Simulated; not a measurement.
# In2Ce4Ge4, PBE: a self-consistent calculation at fixed positions

Program: an electronic-structure code (development build), plane waves with its own PAW datasets. The cell is strained, with displaced atoms. It was generated, and needn't be a real material.

## Input

Lengths are in Å, energies in eV and positions fractional. Keys for the starting density, mixing and convergence are left out.

```yaml
crystal:
  lattice:
    - [7.364629, 0.114262, -0.070497]
    - [0.114262, 7.444276, -0.082392]
    - [-0.040837, -0.047727, 4.217566]
  atoms:
    - { symbol: In, position: [0.006254, 0.009846, 0.984229] }
    - { symbol: In, position: [0.506921, 0.494385, 0.993335] }
    - { symbol: Ce, position: [0.179196, 0.678088, 0.484813] }
    - { symbol: Ce, position: [0.326577, 0.18129, 0.487211] }
    - { symbol: Ce, position: [0.832538, 0.304702, 0.501802] }
    - { symbol: Ce, position: [0.680085, 0.827464, 0.478567] }
    - { symbol: Ge, position: [0.375703, 0.880209, 0.006302] }
    - { symbol: Ge, position: [0.116174, 0.384895, 0.978473] }
    - { symbol: Ge, position: [0.614458, 0.115615, 0.971846] }
    - { symbol: Ge, position: [0.885816, 0.609967, 0.000384] }
kpoints:
  mp_grid: { grid: [3, 3, 4], shift: [0.5, 0.5, 0.0] }
magnetization:
  spin_polarized: false
scf:
  occupations: { method: fermi_dirac }
  lower_state_search: "off"
hamiltonian:
  pseudopotentials: { kind: paw }
  xc: pbe
basis:
  ecutwfc: 420
```

## Result

- Free energy: -54684.2288 eV per cell, -5468.4229 eV per atom (its zero depends on the PAW datasets)
- Energy extrapolated to zero smearing: -54683.8349 eV per cell
- Valence electrons: 130
- k-points at the start of the run: 19
- Spin: not polarised

Electrons near each atom are the smooth valence density's integral over a sphere (radii in Å: In 1.40, Ce 1.40, Ge 1.40). The spheres may overlap, only waves up to 11 Å⁻¹ are summed, and the values aren't ionic charges.

| Atom | Electrons |
|---|---|
| In 1 | 11.51 |
| In 2 | 11.47 |
| Ce 3 | 9.39 |
| Ce 4 | 9.42 |
| Ce 5 | 9.41 |
| Ce 6 | 9.39 |
| Ge 7 | 13.16 |
| Ge 8 | 13.24 |
| Ge 9 | 13.19 |
| Ge 10 | 13.19 |

Long-wave Fourier components of the smooth valence density, as its integral over the cell times exp(-iG·r), in electrons:

| h k l | d, Å | Re | Im |
|---|---|---|---|
| 0 1 0 | 7.440 | 0.56 | -1.88 |
| 1 0 0 | 7.361 | 0.86 | -0.82 |
| 1 1 0 | 5.315 | -11.4 | -0.47 |
| 1 -1 0 | 5.155 | -13.1 | 0.64 |
| 0 0 1 | 4.216 | 36.0 | 2.28 |
| 0 2 0 | 3.720 | 6.94 | -0.85 |
| 0 1 -1 | 3.703 | -4.76 | -0.44 |
| 1 0 -1 | 3.688 | 1.00 | -1.30 |
| 2 0 0 | 3.680 | 7.46 | -0.57 |
| 0 1 1 | 3.634 | 2.23 | -0.08 |
| 1 0 1 | 3.629 | -0.64 | 0.32 |
| 1 2 0 | 3.362 | 13.3 | -0.80 |
| 1 1 -1 | 3.351 | -0.17 | -2.41 |
| 2 1 0 | 3.340 | -12.7 | -2.30 |

This state isn't known to be the ground state.
